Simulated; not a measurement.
# CsP3Zn4, r2SCAN: a self-consistent calculation at fixed positions

Program: an electronic-structure code (development build), plane waves with its own PAW datasets. The cell is disordered. It was generated, and needn't be a real material.

## Input

Lengths are in Å, energies in eV and positions fractional. Keys for the starting density, mixing and convergence are left out.

```yaml
crystal:
  lattice:
    - [5.528506, 0.022278, -1.180706]
    - [0.323325, 5.486116, 0.053463]
    - [-0.137039, -0.995701, 6.301688]
  atoms:
    - { symbol: Cs, position: [0.655425, 0.86727, 0.304738] }
    - { symbol: P, position: [0.474272, 0.45487, 0.647423] }
    - { symbol: P, position: [0.871307, 0.406201, 0.541448] }
    - { symbol: P, position: [0.188445, 0.114833, 0.490662] }
    - { symbol: Zn, position: [0.895472, 0.753636, 0.851444] }
    - { symbol: Zn, position: [0.295101, 0.383485, 0.237068] }
    - { symbol: Zn, position: [0.98719, 0.222843, 0.884202] }
    - { symbol: Zn, position: [0.508097, 0.05894, 0.817539] }
kpoints:
  mp_grid: { grid: [3, 4, 3], shift: [0.5, 0.0, 0.0] }
magnetization:
  spin_polarized: false
scf:
  occupations: { method: fermi_dirac, width: 0.0187 }
  lower_state_search: "off"
hamiltonian:
  pseudopotentials: { kind: paw }
  xc: r2scan
basis:
  ecutwfc: 500
```

## Result

- Free energy: -21263.5397 eV per cell, -2657.9425 eV per atom (its zero depends on the PAW datasets)
- Energy extrapolated to zero smearing: -21263.5364 eV per cell
- Valence electrons: 72
- k-points at the start of the run: 19
- Spin: not polarised

Electrons near each atom are the smooth valence density's integral over a sphere (radii in Å: Cs 1.40, P 1.39, Zn 1.40). The spheres may overlap, only waves up to 11 Å⁻¹ are summed, and the values aren't ionic charges.

| Atom | Electrons |
|---|---|
| Cs 1 | 6.72 |
| P 2 | 4.34 |
| P 3 | 4.50 |
| P 4 | 4.45 |
| Zn 5 | 11.07 |
| Zn 6 | 11.10 |
| Zn 7 | 11.13 |
| Zn 8 | 11.13 |

Long-wave Fourier components of the smooth valence density, as its integral over the cell times exp(-iG·r), in electrons:

| h k l | d, Å | Re | Im |
|---|---|---|---|
| 0 0 1 | 6.154 | 7.57 | 12.6 |
| 1 0 0 | 5.503 | 2.27 | 1.46 |
| 0 1 0 | 5.434 | 4.35 | -11.6 |
| 1 0 -1 | 4.646 | 19.2 | -4.35 |
| 0 1 -1 | 4.384 | 5.69 | -11.3 |
| 1 1 0 | 3.919 | -19.4 | 7.50 |
| 0 1 1 | 3.821 | 4.44 | 9.96 |
| 1 -1 0 | 3.816 | 9.22 | 6.27 |
| 1 1 -1 | 3.775 | -9.16 | 4.86 |
| 1 0 1 | 3.713 | -4.44 | 9.83 |
| 1 -1 -1 | 3.329 | -10.7 | 12.3 |
| 1 -1 1 | 3.163 | 9.74 | -7.58 |
| 0 0 2 | 3.077 | -15.0 | 21.2 |
| 1 0 -2 | 2.982 | 18.6 | -4.84 |

This state isn't known to be the ground state.
